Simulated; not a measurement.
# Cu2O4Rb2, LDA +U: a self-consistent calculation at fixed positions

Program: an electronic-structure code (development build), plane waves with its own PAW datasets. The cell matches entry 1527506 of the Crystallography Open Database, at 1.033 times its volume per atom.

## Input

Lengths are in Å, energies in eV and positions fractional. Keys for the starting density, mixing and convergence are left out.

```yaml
crystal:
  lattice:
    - [2.41607724, 6.07557498, 0.0]
    - [2.41607724, -6.07557498, 0.0]
    - [0.0, 0.0, -5.48924662]
  atoms:
    - { symbol: Cu, position: [0.0, 0.0, 0.75], spin: 1, spin_axis: [0.03934, 0.84764, 0.52912] }
    - { symbol: Cu, position: [0.0, 0.0, 0.25], spin: 1, spin_axis: [0.15197, -0.6091, 0.7784] }
    - { symbol: O, position: [0.104, 0.896, 0.0] }
    - { symbol: O, position: [0.896, 0.104, 0.5] }
    - { symbol: O, position: [0.896, 0.104, 0.0] }
    - { symbol: O, position: [0.104, 0.896, 0.5] }
    - { symbol: Rb, position: [0.308, 0.692, 0.75] }
    - { symbol: Rb, position: [0.692, 0.308, 0.25] }
kpoints:
  mp_grid: { grid: [4, 4, 4], shift: [0.0, 0.0, 0.0] }
magnetization:
  noncollinear: true
  spin_orbit: false
scf:
  occupations: { method: methfessel_paxton, width: 0.0841 }
hamiltonian:
  pseudopotentials: { kind: paw }
  xc: lda
  hubbard:
    projectors: all-electron-ortho-atomic
    sites: [{ species: Cu, l: d, u_eff: 1.3 }]
basis:
  ecutwfc: 420
```

## Result

- Free energy: -21670.9111 eV per cell, -2708.8639 eV per atom (its zero depends on the PAW datasets)
- Energy extrapolated to zero smearing: -21670.9111 eV per cell
- Valence electrons: 80
- k-points at the start of the run: 64
- Spin: spinor wavefunctions, with every site's spin moment under 0.01 μB

Electrons near each atom are the smooth valence density's integral over a sphere (radii in Å: Cu 1.40, O 0.95, Rb 1.40). The spheres may overlap, only waves up to 11 Å⁻¹ are summed, and the values aren't ionic charges.

| Atom | Electrons |
|---|---|
| Cu 1 | 19.64 |
| Cu 2 | 19.64 |
| O 3 | 5.55 |
| O 4 | 5.55 |
| O 5 | 5.55 |
| O 6 | 5.55 |
| Rb 7 | 7.47 |
| Rb 8 | 7.47 |

Eigenvalues of the Hubbard occupation matrices (spin and orbital together):

- Cu 1 3d: 0.66 0.66 0.97 0.97 0.99 0.99 0.99 0.99 1.00 1.00
- Cu 2 3d: 0.66 0.66 0.97 0.97 0.99 0.99 0.99 0.99 1.00 1.00

Long-wave Fourier components of the smooth valence density, as its integral over the cell times exp(-iG·r), in electrons:

| h k l | d, Å | Re | Im |
|---|---|---|---|
| 1 -1 0 | 6.076 | 30.2 | 0.00 |
| 0 1 0 | 4.490 | 45.7 | 0.00 |
| 1 0 0 | 4.490 | 45.7 | 0.00 |
| 1 -1 1 | 4.073 | -7.60 | 0.00 |
| 1 -1 -1 | 4.073 | 7.60 | 0.00 |
| 0 1 1 | 3.475 | -9.27 | 0.00 |
| 0 1 -1 | 3.475 | 9.27 | 0.00 |
| 1 0 1 | 3.475 | 9.27 | 0.00 |
| 1 0 -1 | 3.475 | -9.27 | 0.00 |
| 1 -2 0 | 3.104 | 29.9 | 0.00 |
| 2 -1 0 | 3.104 | 29.9 | 0.00 |
| 2 -2 0 | 3.038 | 14.1 | 0.00 |
| 0 0 2 | 2.745 | -18.1 | 0.00 |
| 1 -2 1 | 2.702 | -3.35 | 0.00 |

This state isn't known to be the ground state.
